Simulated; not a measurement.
# Hg2P2S2, a composed functional: a self-consistent calculation at fixed positions

Program: an electronic-structure code (development build), plane waves with its own PAW datasets. The cell is a known structure type with other elements put in, at an estimated volume, with no exact symmetry. It was generated, and needn't be a real material.

## Input

Lengths are in Å, energies in eV and positions fractional. Keys for the starting density, mixing and convergence are left out.

```yaml
crystal:
  lattice:
    - [0.02462965, 0.0148859, 5.0384799]
    - [3.75744374, -0.03364768, 0.01792094]
    - [1.80827186, 6.19829173, -2.49156575]
  atoms:
    - { symbol: Hg, position: [0.606452, 0.921654, 0.240717] }
    - { symbol: Hg, position: [0.340028, 0.035963, 0.721031] }
    - { symbol: P, position: [0.352155, 0.383435, 0.985778] }
    - { symbol: P, position: [0.766061, 0.43754, 0.024784] }
    - { symbol: S, position: [0.22799, 0.765448, 0.454249] }
    - { symbol: S, position: [0.755813, 0.215796, 0.583105] }
kpoints:
  mp_grid: { grid: [4, 5, 3], shift: [0.0, 0.0, 0.5] }
magnetization:
  spin_polarized: false
scf:
  occupations: { method: fermi_dirac }
  lower_state_search: "off"
hamiltonian:
  pseudopotentials: { kind: paw }
  xc: { exchange: pbe, correlation: pbe }
basis:
  ecutwfc: 420
```

## Result

- Free energy: -30936.8151 eV per cell, -5156.1358 eV per atom (its zero depends on the PAW datasets)
- Energy extrapolated to zero smearing: -30936.7569 eV per cell
- Valence electrons: 62
- k-points at the start of the run: 31
- Spin: not polarised

Electrons near each atom are the smooth valence density's integral over a sphere (radii in Å: Hg 1.40, P 1.39, S 1.32). The spheres may overlap, only waves up to 11 Å⁻¹ are summed, and the values aren't ionic charges.

| Atom | Electrons |
|---|---|
| Hg 1 | 18.86 |
| Hg 2 | 18.87 |
| P 3 | 5.27 |
| P 4 | 4.61 |
| S 5 | 5.34 |
| S 6 | 5.13 |

Long-wave Fourier components of the smooth valence density, as its integral over the cell times exp(-iG·r), in electrons:

| h k l | d, Å | Re | Im |
|---|---|---|---|
| 0 0 1 | 6.222 | -3.49 | 0.58 |
| 1 0 0 | 4.680 | -22.2 | -2.95 |
| 1 0 -1 | 4.660 | -22.2 | 0.15 |
| 0 1 0 | 3.615 | 23.4 | 1.00 |
| 0 1 1 | 3.578 | 5.70 | -0.37 |
| 1 0 1 | 3.212 | 16.3 | 6.23 |
| 1 0 -2 | 3.193 | 14.0 | -1.95 |
| 0 0 2 | 3.111 | -17.4 | -7.20 |
| 1 1 0 | 3.026 | -15.6 | -5.89 |
| 1 -1 -1 | 2.998 | -16.2 | 0.96 |
| 0 1 -1 | 2.810 | -14.4 | -2.22 |
| 0 1 2 | 2.759 | -25.8 | -8.94 |
| 1 1 -1 | 2.733 | -12.2 | -2.35 |
| 1 -1 0 | 2.720 | -11.8 | -1.30 |

This state isn't known to be the ground state.
